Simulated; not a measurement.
# Tb3PbN, PBE: a self-consistent calculation at fixed positions

Program: an electronic-structure code (development build), plane waves with its own PAW datasets. The cell is a known structure type with other elements put in, then strained and with its atoms displaced. It was generated, and needn't be a real material.

## Input

Lengths are in Å, energies in eV and positions fractional. Keys for the starting density, mixing and convergence are left out.

```yaml
crystal:
  lattice:
    - [4.907579, -0.003674, 0.073506]
    - [-0.003674, 4.92828, 0.039109]
    - [0.073506, 0.039109, 4.837711]
  atoms:
    - { symbol: Tb, position: [0.509905, 0.476305, 0.019277] }
    - { symbol: Tb, position: [0.026269, 0.50613, 0.483011] }
    - { symbol: Tb, position: [0.504579, 0.973108, 0.499145] }
    - { symbol: Pb, position: [0.031151, 0.031561, 0.985484] }
    - { symbol: "N", position: [0.473364, 0.522146, 0.469198] }
kpoints:
  mp_grid: { grid: [4, 4, 4], shift: [0.0, 0.0, 0.0] }
magnetization:
  spin_polarized: false
scf:
  occupations: { method: fermi_dirac }
  lower_state_search: "off"
hamiltonian:
  pseudopotentials: { kind: paw }
  xc: pbe
basis:
  ecutwfc: 420
```

## Result

- Free energy: -42111.0956 eV per cell, -8422.2191 eV per atom (its zero depends on the PAW datasets)
- Energy extrapolated to zero smearing: -42109.9402 eV per cell
- Valence electrons: 76
- k-points at the start of the run: 36
- Spin: not polarised

Electrons near each atom are the smooth valence density's integral over a sphere (radii in Å: Tb 1.40, Pb 1.40, N 1.02). The spheres may overlap, only waves up to 11 Å⁻¹ are summed, and the values aren't ionic charges.

| Atom | Electrons |
|---|---|
| Tb 1 | 17.02 |
| Tb 2 | 17.01 |
| Tb 3 | 16.98 |
| Pb 4 | 12.19 |
| N 5 | 4.89 |

Long-wave Fourier components of the smooth valence density, as its integral over the cell times exp(-iG·r), in electrons:

| h k l | d, Å | Re | Im |
|---|---|---|---|
| 0 1 0 | 4.928 | -9.10 | -0.63 |
| 1 0 0 | 4.906 | -9.20 | -4.03 |
| 0 0 1 | 4.836 | -8.84 | -3.45 |
| 1 0 1 | 3.497 | -0.38 | 3.32 |
| 1 -1 0 | 3.480 | -0.44 | 2.69 |
| 0 1 1 | 3.479 | -0.21 | -2.43 |
| 1 1 0 | 3.474 | -0.66 | -1.29 |
| 0 1 -1 | 3.424 | -0.43 | -11.1 |
| 1 0 -1 | 3.393 | -0.26 | -0.27 |
| 1 1 1 | 2.866 | 37.1 | -2.70 |
| 1 -1 1 | 2.838 | 36.8 | -6.97 |
| 1 -1 -1 | 2.811 | 36.3 | -6.79 |
| 1 1 -1 | 2.778 | 34.9 | -2.25 |
| 0 2 0 | 2.464 | 36.7 | 2.30 |

This state isn't known to be the ground state.
